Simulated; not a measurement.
# C3ONH7, PBE: a self-consistent calculation at fixed positions

Program: an electronic-structure code (development build), plane waves with its own PAW datasets. The system is an isolated atom, molecule or cluster in a periodic box.

## Input

Lengths are in Å, energies in eV and positions fractional. Keys for the starting density, mixing and convergence are left out.

```yaml
crystal:
  lattice:
    - [13.691174, 0.0, 0.0]
    - [0.0, 12.835164, 0.0]
    - [0.0, 0.0, 13.42741]
  atoms:
    - { symbol: C, position: [0.573874151, 0.475553941, 0.517192791] }
    - { symbol: C, position: [0.505554575, 0.539340796, 0.438789945] }
    - { symbol: O, position: [0.415146128, 0.557866636, 0.481984812] }
    - { symbol: C, position: [0.434642248, 0.53338319, 0.586809425] }
    - { symbol: "N", position: [0.513216047, 0.459353661, 0.604086535] }
    - { symbol: H, position: [0.585956316, 0.398073062, 0.480451336] }
    - { symbol: H, position: [0.634900863, 0.516346983, 0.529920552] }
    - { symbol: H, position: [0.551092507, 0.610551474, 0.431511206] }
    - { symbol: H, position: [0.499918176, 0.501064193, 0.372271018] }
    - { symbol: H, position: [0.438622009, 0.603996063, 0.627728982] }
    - { symbol: H, position: [0.365099137, 0.503034587, 0.621144764] }
    - { symbol: H, position: [0.488971337, 0.389448526, 0.60475577] }
kpoints:
  mp_grid: { grid: [1, 1, 1], shift: [0.0, 0.0, 0.0] }
magnetization:
  spin_polarized: false
scf:
  occupations: { method: fermi_dirac }
  lower_state_search: "off"
hamiltonian:
  pseudopotentials: { kind: paw }
  xc: pbe
basis:
  ecutwfc: 420
```

## Result

- Free energy: -1814.3790 eV per cell, -151.1983 eV per atom (its zero depends on the PAW datasets)
- Energy extrapolated to zero smearing: -1814.3790 eV per cell
- Valence electrons: 30
- k-points at the start of the run: 1
- Spin: not polarised

Electrons near each atom are the smooth valence density's integral over a sphere (radii in Å: C 1.06, O 0.95, N 1.02, H 0.66). The spheres may overlap, only waves up to 11 Å⁻¹ are summed, and the values aren't ionic charges.

| Atom | Electrons |
|---|---|
| C 1 | 4.74 |
| C 2 | 4.85 |
| O 3 | 5.94 |
| C 4 | 4.79 |
| N 5 | 5.58 |
| H 6 | 0.85 |
| H 7 | 1.01 |
| H 8 | 0.87 |
| H 9 | 0.98 |
| H 10 | 0.93 |
| H 11 | 0.85 |
| H 12 | 1.09 |

Long-wave Fourier components of the smooth valence density, as its integral over the cell times exp(-iG·r), in electrons:

| h k l | d, Å | Re | Im |
|---|---|---|---|
| 1 0 0 | 13.691 | -26.8 | -1.95 |
| 0 0 1 | 13.427 | -26.2 | 4.20 |
| 0 1 0 | 12.835 | -27.6 | 2.25 |
| 1 0 1 | 9.586 | 24.1 | -2.17 |
| 1 0 -1 | 9.586 | 22.5 | 5.25 |
| 1 1 0 | 9.364 | 26.6 | -0.08 |
| 1 -1 0 | 9.364 | 22.7 | 3.67 |
| 0 1 1 | 9.278 | 25.2 | -6.06 |
| 0 1 -1 | 9.278 | 23.0 | 1.76 |
| 1 1 1 | 7.681 | -25.1 | 4.14 |
| 1 1 -1 | 7.681 | -21.5 | -3.35 |
| 1 -1 1 | 7.681 | -19.2 | -0.11 |
| 1 -1 -1 | 7.681 | -20.0 | -6.37 |
| 2 0 0 | 6.846 | 18.8 | 3.08 |

This state isn't known to be the ground state.
